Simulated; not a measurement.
# F5Bi, a composed functional: a self-consistent calculation at fixed positions

Program: an electronic-structure code (development build), plane waves with its own PAW datasets. The cell is a known structure type with other elements put in, at an estimated volume, with no exact symmetry. It was generated, and needn't be a real material.

## Input

Lengths are in Å, energies in eV and positions fractional. Keys for the starting density, mixing and convergence are left out.

```yaml
crystal:
  lattice:
    - [0.01033491, -0.01526482, 4.21729465]
    - [3.30102698, -3.21996319, 2.12856678]
    - [3.35237036, 3.28164148, -2.11248366]
  atoms:
    - { symbol: F, position: [0.1154, 0.150183, 0.383179] }
    - { symbol: F, position: [0.281014, 0.617055, 0.176284] }
    - { symbol: F, position: [0.884416, 0.823094, 0.618661] }
    - { symbol: F, position: [0.751407, 0.334368, 0.822108] }
    - { symbol: Bi, position: [0.018484, 0.966783, 0.990446] }
    - { symbol: F, position: [0.484533, 0.016604, 0.014514] }
kpoints:
  mp_grid: { grid: [5, 4, 4], shift: [0.0, 0.5, 0.0] }
magnetization:
  spin_polarized: false
scf:
  occupations: { method: fermi_dirac }
  lower_state_search: "off"
hamiltonian:
  pseudopotentials: { kind: paw }
  xc: { exchange: rpw86, correlation: pbe }
basis:
  ecutwfc: 420
```

## Result

- Free energy: -16553.7396 eV per cell, -2758.9566 eV per atom (its zero depends on the PAW datasets)
- Energy extrapolated to zero smearing: -16553.7396 eV per cell
- Valence electrons: 50
- k-points at the start of the run: 40
- Spin: not polarised

Electrons near each atom are the smooth valence density's integral over a sphere (radii in Å: F 0.96, Bi 1.40). The spheres may overlap, only waves up to 11 Å⁻¹ are summed, and the values aren't ionic charges.

| Atom | Electrons |
|---|---|
| F 1 | 6.65 |
| F 2 | 6.77 |
| F 3 | 6.73 |
| F 4 | 6.75 |
| Bi 5 | 13.76 |
| F 6 | 6.75 |

Long-wave Fourier components of the smooth valence density, as the integral over the cell of the density times exp(-iG·r), in electrons:

| h k l | d, Å | Re | Im |
|---|---|---|---|
| 0 0 1 | 4.688 | 13.1 | 0.11 |
| 0 1 0 | 4.601 | 15.3 | 0.78 |
| 1 1 0 | 3.570 | 10.7 | 1.16 |
| 1 0 -1 | 3.554 | 11.8 | -3.72 |
| 1 1 -1 | 3.547 | 10.9 | 0.58 |
| 1 0 0 | 3.524 | 10.7 | -1.49 |
| 0 1 1 | 3.326 | 7.48 | 1.00 |
| 0 1 -1 | 3.243 | 5.13 | -0.26 |
| 1 1 1 | 2.436 | 4.38 | 1.44 |
| 1 0 -2 | 2.434 | 3.61 | -3.73 |
| 1 2 0 | 2.419 | -16.5 | -0.99 |
| 1 1 -2 | 2.415 | -17.0 | -2.27 |
| 1 0 1 | 2.405 | -16.9 | 0.53 |
| 1 -1 -1 | 2.402 | -16.0 | -0.68 |

This state isn't known to be the ground state.
